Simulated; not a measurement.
# P2Li6, PBE: a self-consistent calculation at fixed positions

Program: an electronic-structure code (development build), plane waves with its own PAW datasets. The cell is strained, with displaced atoms. It was generated, and needn't be a real material.

## Input

Lengths are in Å, energies in eV and positions fractional. Keys for the starting density, mixing and convergence are left out.

```yaml
crystal:
  lattice:
    - [2.115888, 3.683484, 1.6e-05]
    - [-2.136666, 3.695481, -0.002539]
    - [0.004541, -0.00259, 7.562845]
  atoms:
    - { symbol: P, position: [0.366822, 0.307685, 0.238546] }
    - { symbol: P, position: [0.664692, 0.658642, 0.741537] }
    - { symbol: Li, position: [0.994607, 0.008228, 0.249451] }
    - { symbol: Li, position: [0.01306, 0.019747, 0.746424] }
    - { symbol: Li, position: [0.350673, 0.332153, 0.589691] }
    - { symbol: Li, position: [0.671012, 0.661819, 0.079761] }
    - { symbol: Li, position: [0.336472, 0.323703, 0.917562] }
    - { symbol: Li, position: [0.660907, 0.656785, 0.422519] }
kpoints:
  mp_grid: { grid: [5, 5, 3], shift: [0.0, 0.5, 0.5] }
magnetization:
  spin_polarized: false
scf:
  occupations: { method: fermi_dirac }
  lower_state_search: "off"
hamiltonian:
  pseudopotentials: { kind: paw }
  xc: pbe
basis:
  ecutwfc: 420
```

## Result

- Free energy: -2745.0851 eV per cell, -343.1356 eV per atom (its zero depends on the PAW datasets)
- Energy extrapolated to zero smearing: -2745.0849 eV per cell
- Valence electrons: 28
- k-points at the start of the run: 38
- Spin: not polarised

Electrons near each atom are the smooth valence density's integral over a sphere (radii in Å: P 1.39, Li 1.40). The spheres may overlap, only waves up to 11 Å⁻¹ are summed, and the values aren't ionic charges.

| Atom | Electrons |
|---|---|
| P 1 | 4.50 |
| P 2 | 4.53 |
| Li 3 | 2.96 |
| Li 4 | 2.96 |
| Li 5 | 2.77 |
| Li 6 | 2.77 |
| Li 7 | 2.79 |
| Li 8 | 2.78 |

Long-wave Fourier components of the smooth valence density, as its integral over the cell times exp(-iG·r), in electrons:

| h k l | d, Å | Re | Im |
|---|---|---|---|
| 0 0 1 | 7.563 | 0.08 | 0.21 |
| 0 0 2 | 3.781 | -5.60 | -0.97 |
| 0 1 0 | 3.693 | -2.54 | -0.80 |
| 1 1 0 | 3.689 | -2.21 | -0.53 |
| 1 0 0 | 3.675 | -3.50 | 0.37 |
| 0 1 -1 | 3.321 | 0.63 | 0.09 |
| 0 1 1 | 3.317 | -0.46 | -0.73 |
| 1 1 -1 | 3.317 | -1.43 | 0.40 |
| 1 1 1 | 3.315 | 0.57 | 0.17 |
| 1 0 1 | 3.307 | 0.02 | -0.13 |
| 1 0 -1 | 3.305 | 0.21 | -0.47 |
| 0 1 -2 | 2.644 | -4.12 | 0.46 |
| 1 1 -2 | 2.642 | -4.23 | 0.11 |
| 0 1 2 | 2.640 | -4.22 | 0.73 |

This state isn't known to be the ground state.
